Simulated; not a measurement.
# In8Pt4Ho4, PBE: a self-consistent calculation at fixed positions

Program: an electronic-structure code (development build), plane waves with its own PAW datasets. The cell is a known structure type with other elements put in, then strained and with its atoms displaced. It was generated, and needn't be a real material.

## Input

Lengths are in Å, energies in eV and positions fractional. Keys for the starting density, mixing and convergence are left out.

```yaml
crystal:
  lattice:
    - [-0.057921, 9.044361, -0.033458]
    - [4.444731, -0.028568, 0.069123]
    - [2.063179, 4.538986, -8.230694]
  atoms:
    - { symbol: In, position: [0.431701, 0.397599, 0.140256] }
    - { symbol: In, position: [0.559473, 0.580208, 0.872811] }
    - { symbol: Pt, position: [0.610848, 0.43693, 0.272385] }
    - { symbol: Pt, position: [0.090757, 0.345965, 0.290851] }
    - { symbol: Pt, position: [0.358937, 0.563759, 0.724851] }
    - { symbol: Pt, position: [0.879543, 0.637702, 0.730713] }
    - { symbol: Ho, position: [0.202193, 0.175356, 0.585353] }
    - { symbol: Ho, position: [0.781254, 0.82256, 0.421708] }
    - { symbol: In, position: [0.088341, 0.536423, 0.858304] }
    - { symbol: In, position: [0.918253, 0.408133, 0.148577] }
    - { symbol: Ho, position: [0.267215, 0.018301, 0.986499] }
    - { symbol: Ho, position: [0.756196, 0.989041, 0.000538] }
    - { symbol: In, position: [0.5733, 0.189395, 0.627032] }
    - { symbol: In, position: [0.856026, 0.194115, 0.582822] }
    - { symbol: In, position: [0.460609, 0.788691, 0.398337] }
    - { symbol: In, position: [0.151844, 0.804642, 0.406839] }
kpoints:
  mp_grid: { grid: [3, 4, 3], shift: [0.0, 0.0, 0.0] }
magnetization:
  spin_polarized: false
scf:
  occupations: { method: fermi_dirac }
  lower_state_search: "off"
hamiltonian:
  pseudopotentials: { kind: paw }
  xc: pbe
basis:
  ecutwfc: 420
```

## Result

- Free energy: -140142.8652 eV per cell, -8758.9291 eV per atom (its zero depends on the PAW datasets)
- Energy extrapolated to zero smearing: -140141.4597 eV per cell
- Valence electrons: 260
- k-points at the start of the run: 19
- Spin: not polarised

Electrons near each atom are the smooth valence density's integral over a sphere (radii in Å: In 1.40, Pt 1.40, Ho 1.40). The spheres may overlap, only waves up to 11 Å⁻¹ are summed, and the values aren't ionic charges.

| Atom | Electrons |
|---|---|
| In 1 | 11.97 |
| In 2 | 11.98 |
| Pt 3 | 17.42 |
| Pt 4 | 17.23 |
| Pt 5 | 17.47 |
| Pt 6 | 17.14 |
| Ho 7 | 19.05 |
| Ho 8 | 19.12 |
| In 9 | 12.31 |
| In 10 | 11.98 |
| Ho 11 | 18.94 |
| Ho 12 | 18.92 |
| In 13 | 11.88 |
| In 14 | 12.01 |
| In 15 | 12.03 |
| In 16 | 11.78 |

Long-wave Fourier components of the smooth valence density, as its integral over the cell times exp(-iG·r), in electrons:

| h k l | d, Å | Re | Im |
|---|---|---|---|
| 0 0 1 | 8.245 | -14.0 | 2.52 |
| 1 0 1 | 7.954 | 1.93 | -0.47 |
| 1 0 0 | 7.906 | 1.69 | 1.81 |
| 1 0 2 | 4.712 | 0.49 | 1.55 |
| 1 0 -1 | 4.682 | -17.4 | -1.66 |
| 2 0 1 | 4.522 | -24.4 | -2.70 |
| 0 1 0 | 4.324 | -16.7 | -5.31 |
| 0 1 1 | 4.257 | -14.7 | -2.24 |
| 0 0 2 | 4.123 | 1.74 | 5.43 |
| 1 -1 0 | 4.008 | 21.9 | 7.48 |
| 2 0 2 | 3.977 | -18.2 | 4.75 |
| 1 1 1 | 3.968 | -12.1 | -0.34 |
| 2 0 0 | 3.953 | -23.0 | 0.51 |
| 1 -1 1 | 3.650 | -4.99 | -6.33 |

This state isn't known to be the ground state.
